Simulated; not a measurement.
# LaAg2, PBEsol: a self-consistent calculation at fixed positions

Program: an electronic-structure code (development build), plane waves with its own PAW datasets. The cell is a known structure type with other elements put in, at an estimated volume. It was generated, and needn't be a real material.

## Input

Lengths are in Å, energies in eV and positions fractional. Keys for the starting density, mixing and convergence are left out.

```yaml
crystal:
  lattice:
    - [2.28675, 3.960767, 0.0]
    - [-2.28675, 3.960767, 0.0]
    - [0.0, 0.0, 4.019838]
  atoms:
    - { symbol: La, position: [0.0, 0.0, 0.0] }
    - { symbol: Ag, position: [0.3333, 0.3334, 0.5] }
    - { symbol: Ag, position: [0.6666, 0.6667, 0.5] }
kpoints:
  mp_grid: { grid: [5, 5, 5], shift: [0.0, 0.0, 0.5] }
magnetization:
  spin_polarized: false
scf:
  occupations: { method: fermi_dirac, width: 0.0235 }
  lower_state_search: "off"
hamiltonian:
  pseudopotentials: { kind: paw }
  xc: pbesol
basis:
  ecutwfc: 420
```

## Result

- Free energy: -21206.4929 eV per cell, -7068.8310 eV per atom (its zero depends on the PAW datasets)
- Energy extrapolated to zero smearing: -21206.4907 eV per cell
- Valence electrons: 49
- k-points at the start of the run: 27
- Spin: not polarised

Electrons near each atom are the smooth valence density's integral over a sphere (radii in Å: La 1.40, Ag 1.40). The spheres may overlap, only waves up to 11 Å⁻¹ are summed, and the values aren't ionic charges.

| Atom | Electrons |
|---|---|
| La 1 | 8.13 |
| Ag 2 | 18.22 |
| Ag 3 | 18.22 |

Long-wave Fourier components of the smooth valence density, as its integral over the cell times exp(-iG·r), in electrons:

| h k l | d, Å | Re | Im |
|---|---|---|---|
| 0 0 1 | 4.020 | -24.0 | 0.00 |
| 0 1 0 | 3.961 | -9.04 | 0.00 |
| 1 0 0 | 3.961 | -9.04 | 0.00 |
| 1 1 0 | 3.961 | -9.03 | 0.00 |
| 0 1 1 | 2.821 | 15.6 | 0.00 |
| 0 1 -1 | 2.821 | 15.6 | 0.00 |
| 1 0 1 | 2.821 | 15.6 | 0.00 |
| 1 0 -1 | 2.821 | 15.6 | 0.00 |
| 1 1 1 | 2.821 | 15.5 | 0.00 |
| 1 1 -1 | 2.821 | 15.5 | 0.00 |
| 1 -1 0 | 2.287 | 21.8 | 0.01 |
| 1 2 0 | 2.287 | 21.8 | -0.01 |
| 2 1 0 | 2.287 | 21.8 | 0.01 |
| 0 0 2 | 2.010 | 18.1 | 0.00 |

This state isn't known to be the ground state.
